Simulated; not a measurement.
# W2Se4, a composed functional: a self-consistent calculation at fixed positions

Program: an electronic-structure code (development build), plane waves with its own PAW datasets. The cell is a known structure type with other elements put in, at an estimated volume. It was generated, and needn't be a real material.

## Input

Lengths are in Å, energies in eV and positions fractional. Keys for the starting density, mixing and convergence are left out.

```yaml
crystal:
  lattice:
    - [1.669531, 2.891711, 0.0]
    - [-1.669531, 2.891711, 0.0]
    - [0.0, 0.0, 13.262097]
  atoms:
    - { symbol: W, position: [0.33333, 0.33334, 0.25], spin: 1.0 }
    - { symbol: W, position: [0.66666, 0.66667, 0.75], spin: 1.0 }
    - { symbol: Se, position: [0.33333, 0.33334, 0.621], spin: 0.0 }
    - { symbol: Se, position: [0.66666, 0.66667, 0.121], spin: 0.0 }
    - { symbol: Se, position: [0.33333, 0.33334, 0.879], spin: 0.0 }
    - { symbol: Se, position: [0.66667, 0.66667, 0.379], spin: 0.0 }
kpoints:
  mp_grid: { grid: [4, 4, 1], shift: [0, 0, 0] }
magnetization:
  spin_polarized: true
scf:
  occupations: { method: fermi_dirac }
hamiltonian:
  pseudopotentials: { kind: paw }
  xc: { exchange: pbesol, correlation: pbesol, exx: { coeff: 0.182 } }
basis:
  ecutwfc: 420
```

## Result

The hybrid ran on the mesh above. Its free energy and density were then corrected to a 6×6×2 mesh, by adding the change that a PBEsol run showed between the two meshes.

- Free energy: -42304.4135 eV per cell, -7050.7356 eV per atom (its zero depends on the PAW datasets)
- Valence electrons: 92
- k-points at the start of the run: 4
- Spin: collinear, with every site's spin moment under 0.01 μB

Electrons near each atom are the smooth valence density's integral over a sphere (radii in Å: W 1.40, Se 1.40). The spheres may overlap, only waves up to 11 Å⁻¹ are summed, and the values aren't ionic charges.

| Atom | Electrons |
|---|---|
| W 1 | 12.46 |
| W 2 | 12.46 |
| Se 3 | 15.14 |
| Se 4 | 15.14 |
| Se 5 | 15.14 |
| Se 6 | 15.14 |

Long-wave Fourier components of the smooth valence density, as its integral over the cell times exp(-iG·r), in electrons:

| h k l | d, Å | Re | Im |
|---|---|---|---|
| 0 0 2 | 6.631 | -21.1 | 0.00 |
| 0 0 4 | 3.316 | -29.8 | 0.00 |
| 0 1 0 | 2.892 | -28.2 | 0.00 |
| 1 0 0 | 2.892 | -28.2 | 0.00 |
| 1 1 0 | 2.892 | -28.2 | 0.00 |
| 0 1 1 | 2.825 | 13.2 | 0.00 |
| 0 1 -1 | 2.825 | -13.2 | 0.00 |
| 1 0 1 | 2.825 | 13.2 | 0.00 |
| 1 0 -1 | 2.825 | -13.2 | 0.00 |
| 1 1 1 | 2.825 | -13.2 | 0.00 |
| 1 1 -1 | 2.825 | 13.2 | 0.00 |
| 0 1 2 | 2.651 | 5.14 | 0.00 |
| 0 1 -2 | 2.651 | 5.14 | 0.00 |
| 1 0 2 | 2.651 | 5.14 | 0.00 |

This state isn't known to be the ground state.
